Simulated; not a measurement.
# Pb2I2F2, PBE with spin-orbit coupling: a self-consistent calculation at fixed positions

Program: an electronic-structure code (development build), plane waves with its own PAW datasets. The cell is a known structure type with other elements put in, at an estimated volume. It was generated, and needn't be a real material.

## Input

Lengths are in Å, energies in eV and positions fractional. Keys for the starting density, mixing and convergence are left out.

```yaml
crystal:
  lattice:
    - [4.398483, 0.0, 0.0]
    - [0.0, 4.398483, 0.0]
    - [0.0, 0.0, 7.98672]
  atoms:
    - { symbol: Pb, position: [0.0, 0.5, 0.195] }
    - { symbol: Pb, position: [0.5, 0.0, 0.805] }
    - { symbol: I, position: [0.0, 0.5, 0.65] }
    - { symbol: I, position: [0.5, 0.0, 0.35] }
    - { symbol: F, position: [0.5, 0.5, 0.0] }
    - { symbol: F, position: [0.0, 0.0, 0.0] }
kpoints:
  mp_grid: { grid: [4, 4, 3], shift: [0.0, 0.0, 0.0] }
magnetization:
  noncollinear: true
  spin_orbit: true
scf:
  occupations: { method: fermi_dirac }
hamiltonian:
  pseudopotentials: { kind: paw_fr }
  xc: pbe
basis:
  ecutwfc: 420
```

## Result

- Free energy: -40541.3773 eV per cell, -6756.8962 eV per atom (its zero depends on the PAW datasets)
- Energy extrapolated to zero smearing: -40541.3773 eV per cell
- Valence electrons: 76
- k-points at the start of the run: 12
- Spin: spinor wavefunctions, with every site's spin moment under 0.01 μB

Electrons near each atom are the smooth valence density's integral over a sphere (radii in Å: Pb 1.40, I 1.40, F 0.96). The spheres may overlap, only waves up to 11 Å⁻¹ are summed, and the values aren't ionic charges.

| Atom | Electrons |
|---|---|
| Pb 1 | 11.73 |
| Pb 2 | 11.73 |
| I 3 | 15.11 |
| I 4 | 15.11 |
| F 5 | 6.63 |
| F 6 | 6.63 |

Long-wave Fourier components of the smooth valence density, as its integral over the cell times exp(-iG·r), in electrons:

| h k l | d, Å | Re | Im |
|---|---|---|---|
| 0 0 1 | 7.987 | 3.71 | 0.00 |
| 0 0 2 | 3.993 | -9.83 | 0.00 |
| 0 1 1 | 3.853 | 0.00 | -2.46 |
| 0 1 -1 | 3.853 | 0.00 | 2.46 |
| 1 0 1 | 3.853 | 0.00 | 2.46 |
| 1 0 -1 | 3.853 | 0.00 | -2.46 |
| 1 1 0 | 3.110 | -25.0 | 0.00 |
| 1 -1 0 | 3.110 | -25.0 | 0.00 |
| 0 1 2 | 2.957 | 0.00 | 28.3 |
| 0 1 -2 | 2.957 | 0.00 | -28.3 |
| 1 0 2 | 2.957 | 0.00 | -28.3 |
| 1 0 -2 | 2.957 | 0.00 | 28.3 |
| 1 1 1 | 2.898 | 17.5 | 0.00 |
| 1 1 -1 | 2.898 | 17.5 | 0.00 |

This state isn't known to be the ground state.
